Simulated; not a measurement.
# SnNa4P2, HSE06: a self-consistent calculation at fixed positions

Program: an electronic-structure code (development build), plane waves with its own PAW datasets. The cell is a known structure type with other elements put in, at an estimated volume. It was generated, and needn't be a real material.

## Input

Lengths are in Å, energies in eV and positions fractional. Keys for the starting density, mixing and convergence are left out.

```yaml
crystal:
  lattice:
    - [2.830326, 4.902269, 0.0]
    - [-2.830326, 4.902269, 0.0]
    - [-2.830326, 1.634086, 8.962455]
  atoms:
    - { symbol: Sn, position: [0.0, 0.0, 0.0] }
    - { symbol: Na, position: [0.3921, 0.2158, 0.1763] }
    - { symbol: Na, position: [0.6079, 0.7842, 0.8237] }
    - { symbol: P, position: [0.0884, 0.8232, 0.2652] }
    - { symbol: P, position: [0.9116, 0.1768, 0.7348] }
    - { symbol: Na, position: [0.208, 0.584, 0.624] }
    - { symbol: Na, position: [0.792, 0.416, 0.376] }
kpoints:
  mp_grid: { grid: [3, 3, 1], shift: [0, 0, 0] }
magnetization:
  spin_polarized: false
scf:
  occupations: { method: fermi_dirac, width: 0.0255 }
hamiltonian:
  pseudopotentials: { kind: paw }
  xc: hse06
basis:
  ecutwfc: 420
```

## Result

The hybrid ran on the mesh above. Its free energy and density were then corrected to a 4×4×2 mesh, by adding the change that a PBE run showed between the two meshes.

- Free energy: -13486.7533 eV per cell, -1926.6790 eV per atom (its zero depends on the PAW datasets)
- Valence electrons: 60
- k-points at the start of the run: 4
- Spin: not polarised

Electrons near each atom are the smooth valence density's integral over a sphere (radii in Å: Sn 1.40, Na 1.40, P 1.39). The spheres may overlap, only waves up to 11 Å⁻¹ are summed, and the values aren't ionic charges.

| Atom | Electrons |
|---|---|
| Sn 1 | 12.30 |
| Na 2 | 8.15 |
| Na 3 | 8.15 |
| P 4 | 4.30 |
| P 5 | 4.30 |
| Na 6 | 8.13 |
| Na 7 | 8.13 |

Long-wave Fourier components of the smooth valence density, as its integral over the cell times exp(-iG·r), in electrons:

| h k l | d, Å | Re | Im |
|---|---|---|---|
| 0 0 1 | 8.963 | 7.62 | 0.00 |
| 0 1 1 | 4.823 | 9.02 | 0.00 |
| 1 0 0 | 4.823 | 8.95 | 0.00 |
| 1 1 0 | 4.823 | 8.95 | 0.00 |
| 0 1 0 | 4.606 | 3.90 | 0.00 |
| 1 1 1 | 4.606 | 3.85 | 0.00 |
| 1 0 -1 | 4.606 | 3.85 | 0.00 |
| 0 0 2 | 4.481 | -4.82 | 0.00 |
| 0 1 2 | 3.961 | 0.33 | 0.00 |
| 1 0 1 | 3.961 | 0.31 | 0.00 |
| 1 1 -1 | 3.961 | 0.31 | 0.00 |
| 0 1 -1 | 3.623 | 32.0 | 0.00 |
| 1 1 2 | 3.623 | 32.0 | 0.00 |
| 1 0 -2 | 3.623 | 32.0 | 0.00 |

This state isn't known to be the ground state.
